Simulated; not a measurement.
# Be6Os2, PBE: a self-consistent calculation at fixed positions

Program: an electronic-structure code (development build), plane waves with its own PAW datasets. The cell is a known structure type with other elements put in, at an estimated volume. It was generated, and needn't be a real material.

## Input

Lengths are in Å, energies in eV and positions fractional. Keys for the starting density, mixing and convergence are left out.

```yaml
crystal:
  lattice:
    - [4.263484, 0.0, 0.0]
    - [0.0, 4.263484, 0.0]
    - [0.0, 0.0, 4.263484]
  atoms:
    - { symbol: Be, position: [0.25, 0.0, 0.5] }
    - { symbol: Be, position: [0.5, 0.75, 0.0] }
    - { symbol: Be, position: [0.75, 0.0, 0.5] }
    - { symbol: Be, position: [0.5, 0.25, 0.0] }
    - { symbol: Be, position: [0.0, 0.5, 0.75] }
    - { symbol: Be, position: [0.0, 0.5, 0.25] }
    - { symbol: Os, position: [0.0, 0.0, 0.0] }
    - { symbol: Os, position: [0.5, 0.5, 0.5] }
kpoints:
  mp_grid: { grid: [4, 4, 4], shift: [0.0, 0.0, 0.0] }
magnetization:
  spin_polarized: false
scf:
  occupations: { method: cold, width: 0.0108 }
  lower_state_search: "off"
hamiltonian:
  pseudopotentials: { kind: paw }
  xc: pbe
basis:
  ecutwfc: 420
```

## Result

- Free energy: -23324.9480 eV per cell, -2915.6185 eV per atom (its zero depends on the PAW datasets)
- Energy extrapolated to zero smearing: -23324.9481 eV per cell
- Valence electrons: 44
- k-points at the start of the run: 10
- Spin: not polarised

Electrons near each atom are the smooth valence density's integral over a sphere (radii in Å: Be 1.31, Os 1.40). The spheres may overlap, only waves up to 11 Å⁻¹ are summed, and the values aren't ionic charges.

| Atom | Electrons |
|---|---|
| Be 1 | 2.47 |
| Be 2 | 2.47 |
| Be 3 | 2.47 |
| Be 4 | 2.47 |
| Be 5 | 2.47 |
| Be 6 | 2.47 |
| Os 7 | 15.24 |
| Os 8 | 15.24 |

Long-wave Fourier components of the smooth valence density, as its integral over the cell times exp(-iG·r), in electrons:

| h k l | d, Å | Re | Im |
|---|---|---|---|
| 0 1 1 | 3.015 | 17.1 | 0.00 |
| 0 1 -1 | 3.015 | 17.1 | 0.00 |
| 1 0 1 | 3.015 | 17.1 | 0.00 |
| 1 0 -1 | 3.015 | 17.1 | 0.00 |
| 1 1 0 | 3.015 | 17.1 | 0.00 |
| 1 -1 0 | 3.015 | 17.1 | 0.00 |
| 0 0 2 | 2.132 | 11.6 | 0.00 |
| 0 2 0 | 2.132 | 11.6 | 0.00 |
| 2 0 0 | 2.132 | 11.6 | 0.00 |
| 0 1 2 | 1.907 | 0.08 | 0.00 |
| 0 1 -2 | 1.907 | 0.08 | 0.00 |
| 0 2 1 | 1.907 | -0.08 | 0.00 |
| 0 2 -1 | 1.907 | -0.08 | 0.00 |
| 1 0 2 | 1.907 | -0.08 | 0.00 |

This state isn't known to be the ground state.
